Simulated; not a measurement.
# Hg6S4Cl4, r2SCAN: a self-consistent calculation at fixed positions

Program: an electronic-structure code (development build), plane waves with its own PAW datasets. The cell is a known structure type with other elements put in, at an estimated volume, with no exact symmetry. It was generated, and needn't be a real material.

## Input

Lengths are in Å, energies in eV and positions fractional. Keys for the starting density, mixing and convergence are left out.

```yaml
crystal:
  lattice:
    - [-4.29470175, 4.50280042, 4.43132804]
    - [4.40058609, -4.48049187, 4.51490383]
    - [4.36260942, 4.54839954, -4.40901848]
  atoms:
    - { symbol: Hg, position: [0.259642, 0.56446, 0.311809] }
    - { symbol: Hg, position: [0.745485, 0.938394, 0.201583] }
    - { symbol: Hg, position: [0.320264, 0.245725, 0.559142] }
    - { symbol: Hg, position: [0.201765, 0.760675, 0.951719] }
    - { symbol: Hg, position: [0.564043, 0.313472, 0.259167] }
    - { symbol: Hg, position: [0.961865, 0.185166, 0.760495] }
    - { symbol: S, position: [0.530748, 0.529055, 0.535677] }
    - { symbol: S, position: [0.5102, 0.012271, 0.962699] }
    - { symbol: S, position: [0.959861, 0.496611, 0.999367] }
    - { symbol: S, position: [0.984545, 0.954258, 0.49742] }
    - { symbol: Cl, position: [0.027783, 0.028825, 0.031076] }
    - { symbol: Cl, position: [0.507389, 0.012505, 0.490552] }
    - { symbol: Cl, position: [0.471064, 0.495604, 0.997038] }
    - { symbol: Cl, position: [0.001636, 0.492341, 0.511215] }
kpoints:
  mp_grid: { grid: [3, 3, 3], shift: [0.5, 0.0, 0.0] }
magnetization:
  spin_polarized: false
scf:
  occupations: { method: fermi_dirac }
  lower_state_search: "off"
hamiltonian:
  pseudopotentials: { kind: paw }
  xc: r2scan
basis:
  ecutwfc: 500
```

## Result

- Free energy: -90931.3571 eV per cell, -6495.0969 eV per atom (its zero depends on the PAW datasets)
- Energy extrapolated to zero smearing: -90931.3571 eV per cell
- Valence electrons: 172
- k-points at the start of the run: 14
- Spin: not polarised

Electrons near each atom are the smooth valence density's integral over a sphere (radii in Å: Hg 1.40, S 1.32, Cl 1.28). The spheres may overlap, only waves up to 11 Å⁻¹ are summed, and the values aren't ionic charges.

| Atom | Electrons |
|---|---|
| Hg 1 | 18.53 |
| Hg 2 | 18.55 |
| Hg 3 | 18.56 |
| Hg 4 | 18.52 |
| Hg 5 | 18.63 |
| Hg 6 | 18.66 |
| S 7 | 5.43 |
| S 8 | 5.29 |
| S 9 | 5.26 |
| S 10 | 5.42 |
| Cl 11 | 6.21 |
| Cl 12 | 6.21 |
| Cl 13 | 6.20 |
| Cl 14 | 6.20 |

Long-wave Fourier components of the smooth valence density, as the integral over the cell of the density times exp(-iG·r), in electrons:

| h k l | d, Å | Re | Im |
|---|---|---|---|
| 1 0 0 | 6.377 | -2.95 | -20.7 |
| 0 1 -1 | 6.347 | -1.30 | 17.6 |
| 0 0 1 | 6.343 | -0.95 | -20.3 |
| 0 1 0 | 6.335 | 1.64 | -19.1 |
| 1 -1 0 | 6.247 | 2.35 | 17.5 |
| 1 0 -1 | 6.185 | 0.41 | -22.4 |
| 1 -1 1 | 4.525 | -18.2 | 4.43 |
| 1 1 -1 | 4.472 | -18.7 | -2.61 |
| 1 -1 -1 | 4.380 | -19.5 | 0.46 |
| 1 0 1 | 3.707 | 22.5 | 32.6 |
| 1 1 0 | 3.691 | 19.7 | 33.1 |
| 0 1 -2 | 3.665 | 14.3 | 32.8 |
| 0 2 -1 | 3.660 | -20.7 | 33.5 |
| 0 1 1 | 3.658 | 20.9 | 33.8 |

This state isn't known to be the ground state.
